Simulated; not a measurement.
# MgCl2O2H4, PBE: a self-consistent calculation at fixed positions

Program: an electronic-structure code (development build), plane waves with its own PAW datasets. The cell is disordered. It was generated, and needn't be a real material.

## Input

Lengths are in Å, energies in eV and positions fractional. Keys for the starting density, mixing and convergence are left out.

```yaml
crystal:
  lattice:
    - [5.513629, -0.114046, -0.786092]
    - [-0.296144, 5.183937, -0.410097]
    - [-0.61117, -0.134679, 4.516256]
  atoms:
    - { symbol: Mg, position: [0.482563, 0.175051, 0.92033] }
    - { symbol: Cl, position: [0.012441, 0.766368, 0.801707] }
    - { symbol: Cl, position: [0.079547, 0.172683, 0.291496] }
    - { symbol: O, position: [0.625267, 0.461619, 0.492226] }
    - { symbol: O, position: [0.944437, 0.277591, 0.761815] }
    - { symbol: H, position: [0.743994, 0.614829, 0.173779] }
    - { symbol: H, position: [0.675685, 0.056154, 0.46084] }
    - { symbol: H, position: [0.598956, 0.80391, 0.617236] }
    - { symbol: H, position: [0.16743, 0.76327, 0.367227] }
kpoints:
  mp_grid: { grid: [4, 4, 4], shift: [0.0, 0.0, 0.0] }
magnetization:
  spin_polarized: false
scf:
  occupations: { method: fermi_dirac }
  lower_state_search: "off"
hamiltonian:
  pseudopotentials: { kind: paw }
  xc: pbe
basis:
  ecutwfc: 420
```

## Result

- Free energy: -5267.6945 eV per cell, -585.2994 eV per atom (its zero depends on the PAW datasets)
- Energy extrapolated to zero smearing: -5267.6100 eV per cell
- Valence electrons: 40
- k-points at the start of the run: 36
- Spin: not polarised

Electrons near each atom are the smooth valence density's integral over a sphere (radii in Å: Mg 1.40, Cl 1.28, O 0.95, H 0.66). The spheres may overlap, only waves up to 11 Å⁻¹ are summed, and the values aren't ionic charges.

| Atom | Electrons |
|---|---|
| Mg 1 | 8.38 |
| Cl 2 | 5.98 |
| Cl 3 | 6.01 |
| O 4 | 5.25 |
| O 5 | 5.22 |
| H 6 | 0.41 |
| H 7 | 0.44 |
| H 8 | 0.45 |
| H 9 | 0.37 |

Long-wave Fourier components of the smooth valence density, as its integral over the cell times exp(-iG·r), in electrons:

| h k l | d, Å | Re | Im |
|---|---|---|---|
| 1 0 0 | 5.336 | 2.78 | 3.02 |
| 0 1 0 | 5.158 | 1.19 | -11.7 |
| 0 0 1 | 4.355 | 0.90 | 7.71 |
| 1 0 -1 | 3.961 | 1.15 | -5.07 |
| 1 -1 0 | 3.902 | 0.92 | -8.90 |
| 0 1 -1 | 3.549 | 5.57 | -3.11 |
| 1 1 0 | 3.541 | 1.15 | -1.00 |
| 1 1 -1 | 3.204 | -1.43 | 9.62 |
| 0 1 1 | 3.143 | 6.84 | -3.08 |
| 1 -1 -1 | 3.083 | -8.15 | 2.01 |
| 1 0 1 | 2.988 | -4.10 | -2.65 |
| 1 -1 1 | 2.756 | -1.38 | -9.44 |
| 2 0 0 | 2.668 | 13.0 | -4.17 |
| 2 0 -1 | 2.626 | 11.6 | -1.10 |

This state isn't known to be the ground state.
